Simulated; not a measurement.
# O6Bi2Ag2, r2SCAN: a self-consistent calculation at fixed positions

Program: an electronic-structure code (development build), plane waves with its own PAW datasets. The cell is strained, with displaced atoms. It was generated, and needn't be a real material.

## Input

Lengths are in Å, energies in eV and positions fractional. Keys for the starting density, mixing and convergence are left out.

```yaml
crystal:
  lattice:
    - [5.559343, -0.082927, 0.02491]
    - [-2.851488, 4.88063, -0.060258]
    - [0.071603, -3.27868, 5.329142]
  atoms:
    - { symbol: O, position: [0.534963, 0.4698, 0.783245] }
    - { symbol: O, position: [0.302511, 0.84526, 0.792313] }
    - { symbol: O, position: [0.970939, 0.291872, 0.793892] }
    - { symbol: O, position: [0.451447, 0.540204, 0.220525] }
    - { symbol: O, position: [0.676992, 0.157362, 0.215537] }
    - { symbol: O, position: [0.055862, 0.757081, 0.234939] }
    - { symbol: Bi, position: [0.328999, 0.650257, 0.020976] }
    - { symbol: Bi, position: [0.672997, 0.320994, 0.990658] }
    - { symbol: Ag, position: [0.141074, 0.263028, 0.394563] }
    - { symbol: Ag, position: [0.881133, 0.75367, 0.608056] }
kpoints:
  mp_grid: { grid: [4, 5, 4], shift: [0.5, 0.0, 0.0] }
magnetization:
  spin_polarized: false
scf:
  occupations: { method: fermi_dirac }
  lower_state_search: "off"
hamiltonian:
  pseudopotentials: { kind: paw }
  xc: r2scan
basis:
  ecutwfc: 500
```

## Result

- Free energy: -43430.7507 eV per cell, -4343.0751 eV per atom (its zero depends on the PAW datasets)
- Energy extrapolated to zero smearing: -43430.7354 eV per cell
- Valence electrons: 104
- k-points at the start of the run: 40
- Spin: not polarised

Electrons near each atom are the smooth valence density's integral over a sphere (radii in Å: O 0.95, Bi 1.40, Ag 1.40). The spheres may overlap, only waves up to 11 Å⁻¹ are summed, and the values aren't ionic charges.

| Atom | Electrons |
|---|---|
| O 1 | 5.67 |
| O 2 | 5.66 |
| O 3 | 5.87 |
| O 4 | 5.77 |
| O 5 | 5.71 |
| O 6 | 5.71 |
| Bi 7 | 13.68 |
| Bi 8 | 13.23 |
| Ag 9 | 17.87 |
| Ag 10 | 17.86 |

Long-wave Fourier components of the smooth valence density, as the integral over the cell of the density times exp(-iG·r), in electrons:

| h k l | d, Å | Re | Im |
|---|---|---|---|
| 0 0 1 | 5.296 | 4.10 | -0.91 |
| 0 1 -1 | 4.653 | 2.68 | -1.56 |
| 1 -1 0 | 4.644 | 6.20 | 0.32 |
| 1 0 0 | 4.555 | 7.12 | -3.02 |
| 1 -1 1 | 4.192 | -16.4 | 1.86 |
| 0 1 0 | 4.096 | -16.6 | -0.41 |
| 1 0 -1 | 4.086 | -15.2 | -0.92 |
| 0 1 -2 | 3.100 | -31.8 | -0.92 |
| 1 -1 -1 | 3.055 | -33.8 | 1.40 |
| 1 0 1 | 3.046 | -31.4 | 2.67 |
| 1 -2 1 | 2.826 | 26.7 | -3.27 |
| 2 -1 0 | 2.779 | 28.4 | -3.96 |
| 1 1 -1 | 2.754 | 25.2 | -0.27 |
| 1 -1 2 | 2.685 | -14.3 | 1.06 |

This state isn't known to be the ground state.
